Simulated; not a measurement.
# Pt6Yb2, r2SCAN: a self-consistent calculation at fixed positions

Program: an electronic-structure code (development build), plane waves with its own PAW datasets. The cell matches entry 2310233 of the Crystallography Open Database, at 0.968 times its volume per atom.

## Input

Lengths are in Å, energies in eV and positions fractional. Keys for the starting density, mixing and convergence are left out.

```yaml
crystal:
  lattice:
    - [4.00216075, 4.00216075, 0.0]
    - [0.0, 4.00216075, 4.00216075]
    - [4.00216075, 0.0, 4.00216075]
  atoms:
    - { symbol: Pt, position: [0.0, 0.5, 0.0] }
    - { symbol: Pt, position: [0.5, 0.0, 0.5] }
    - { symbol: Pt, position: [0.0, 0.0, 0.5] }
    - { symbol: Pt, position: [0.5, 0.5, 0.0] }
    - { symbol: Pt, position: [0.0, 0.5, 0.5] }
    - { symbol: Pt, position: [0.5, 0.0, 0.0] }
    - { symbol: Yb, position: [0.0, 0.0, 0.0], spin: 1.0 }
    - { symbol: Yb, position: [0.5, 0.5, 0.5], spin: 1.0 }
kpoints:
  mp_grid: { grid: [4, 4, 4], shift: [0.0, 0.0, 0.0] }
magnetization:
  spin_polarized: true
scf:
  occupations: { method: gaussian, width: 0.1784 }
hamiltonian:
  pseudopotentials: { kind: paw }
  xc: r2scan
basis:
  ecutwfc: 500
```

## Result

- Free energy: -102839.5776 eV per cell, -12854.9472 eV per atom (its zero depends on the PAW datasets)
- Energy extrapolated to zero smearing: -102839.4891 eV per cell
- Valence electrons: 156
- k-points at the start of the run: 36 (the crystal's symmetry wasn't imposed)
- Spin: collinear
- Total spin moment of the cell: about 1.5 μB

Electrons near each atom are the smooth valence density's integral over a sphere (radii in Å: Pt 1.40, Yb 1.40). The spheres may overlap, only waves up to 11 Å⁻¹ are summed, and the values aren't ionic charges. The spin moments are the program's own, from other spheres that don't overlap.

| Atom | Electrons | Spin moment, μB |
|---|---|---|
| Pt 1 | 17.16 | 0.03 |
| Pt 2 | 17.16 | 0.03 |
| Pt 3 | 17.16 | 0.02 |
| Pt 4 | 17.16 | 0.02 |
| Pt 5 | 17.16 | 0.03 |
| Pt 6 | 17.16 | 0.03 |
| Yb 7 | 22.35 | 0.69 |
| Yb 8 | 22.35 | 0.69 |

Long-wave Fourier components of the smooth valence density, as its integral over the cell times exp(-iG·r), in electrons:

| h k l | d, Å | Re | Im |
|---|---|---|---|
| 0 1 1 | 4.002 | 11.0 | 0.00 |
| 1 0 1 | 4.002 | 11.0 | 0.00 |
| 1 1 0 | 4.002 | 11.0 | 0.00 |
| 0 1 -1 | 2.830 | 11.0 | 0.00 |
| 1 0 -1 | 2.830 | 11.0 | 0.00 |
| 1 1 2 | 2.830 | 11.0 | 0.00 |
| 1 2 1 | 2.830 | 11.0 | 0.00 |
| 1 -1 0 | 2.830 | 11.0 | 0.00 |
| 2 1 1 | 2.830 | 11.0 | 0.00 |
| 0 0 2 | 2.311 | 75.1 | 0.00 |
| 0 2 0 | 2.311 | 75.1 | 0.00 |
| 2 0 0 | 2.311 | 75.1 | 0.00 |
| 2 2 2 | 2.311 | 75.1 | 0.00 |
| 0 2 2 | 2.001 | 61.9 | 0.00 |

This state isn't known to be the ground state.
